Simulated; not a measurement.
# Yb2As4Cu2, r2SCAN: a self-consistent calculation at fixed positions

Program: an electronic-structure code (development build), plane waves with its own PAW datasets. The cell is a known structure type with other elements put in, at an estimated volume. It was generated, and needn't be a real material.

## Input

Lengths are in Å, energies in eV and positions fractional. Keys for the starting density, mixing and convergence are left out.

```yaml
crystal:
  lattice:
    - [3.86952153, 0.0, 0.0]
    - [0.0, 3.86952153, 0.0]
    - [0.0, 0.0, 9.82110469]
  atoms:
    - { symbol: Yb, position: [0.25, 0.25, 0.23803] }
    - { symbol: Yb, position: [0.75, 0.75, 0.76197] }
    - { symbol: As, position: [0.75, 0.25, 0.0] }
    - { symbol: As, position: [0.25, 0.75, 0.0] }
    - { symbol: As, position: [0.75, 0.75, 0.34006] }
    - { symbol: As, position: [0.25, 0.25, 0.65994] }
    - { symbol: Cu, position: [0.75, 0.25, 0.5] }
    - { symbol: Cu, position: [0.25, 0.75, 0.5] }
kpoints:
  mp_grid: { grid: [5, 5, 2], shift: [0.0, 0.0, 0.5] }
magnetization:
  spin_polarized: false
scf:
  occupations: { method: fermi_dirac }
  lower_state_search: standard
hamiltonian:
  pseudopotentials: { kind: paw }
  xc: r2scan
basis:
  ecutwfc: 500
```

## Result

- Free energy: -60338.8231 eV per cell, -7542.3529 eV per atom (its zero depends on the PAW datasets)
- Energy extrapolated to zero smearing: -60338.6892 eV per cell
- Valence electrons: 146
- k-points at the start of the run: 6
- Spin: not polarised

Electrons near each atom are the smooth valence density's integral over a sphere (radii in Å: Yb 1.40, As 1.40, Cu 1.40). The spheres may overlap, only waves up to 11 Å⁻¹ are summed, and the values aren't ionic charges.

| Atom | Electrons |
|---|---|
| Yb 1 | 22.06 |
| Yb 2 | 22.06 |
| As 3 | 14.07 |
| As 4 | 14.07 |
| As 5 | 14.35 |
| As 6 | 14.35 |
| Cu 7 | 18.74 |
| Cu 8 | 18.74 |

Long-wave Fourier components of the smooth valence density, as its integral over the cell times exp(-iG·r), in electrons:

| h k l | d, Å | Re | Im |
|---|---|---|---|
| 0 0 1 | 9.821 | -20.2 | 0.00 |
| 0 0 2 | 4.911 | 8.36 | 0.00 |
| 0 1 1 | 3.600 | -17.0 | 0.00 |
| 0 1 -1 | 3.600 | 17.0 | 0.00 |
| 1 0 1 | 3.600 | -17.0 | 0.00 |
| 1 0 -1 | 3.600 | 17.0 | 0.00 |
| 0 0 3 | 3.274 | 4.22 | 0.00 |
| 0 1 2 | 3.039 | -23.4 | 0.00 |
| 0 1 -2 | 3.039 | 23.4 | 0.00 |
| 1 0 2 | 3.039 | -23.4 | 0.00 |
| 1 0 -2 | 3.039 | 23.4 | 0.00 |
| 1 1 0 | 2.736 | -3.02 | 0.00 |
| 1 -1 0 | 2.736 | 3.02 | 0.00 |
| 1 1 1 | 2.636 | -1.40 | 0.00 |

This state isn't known to be the ground state.
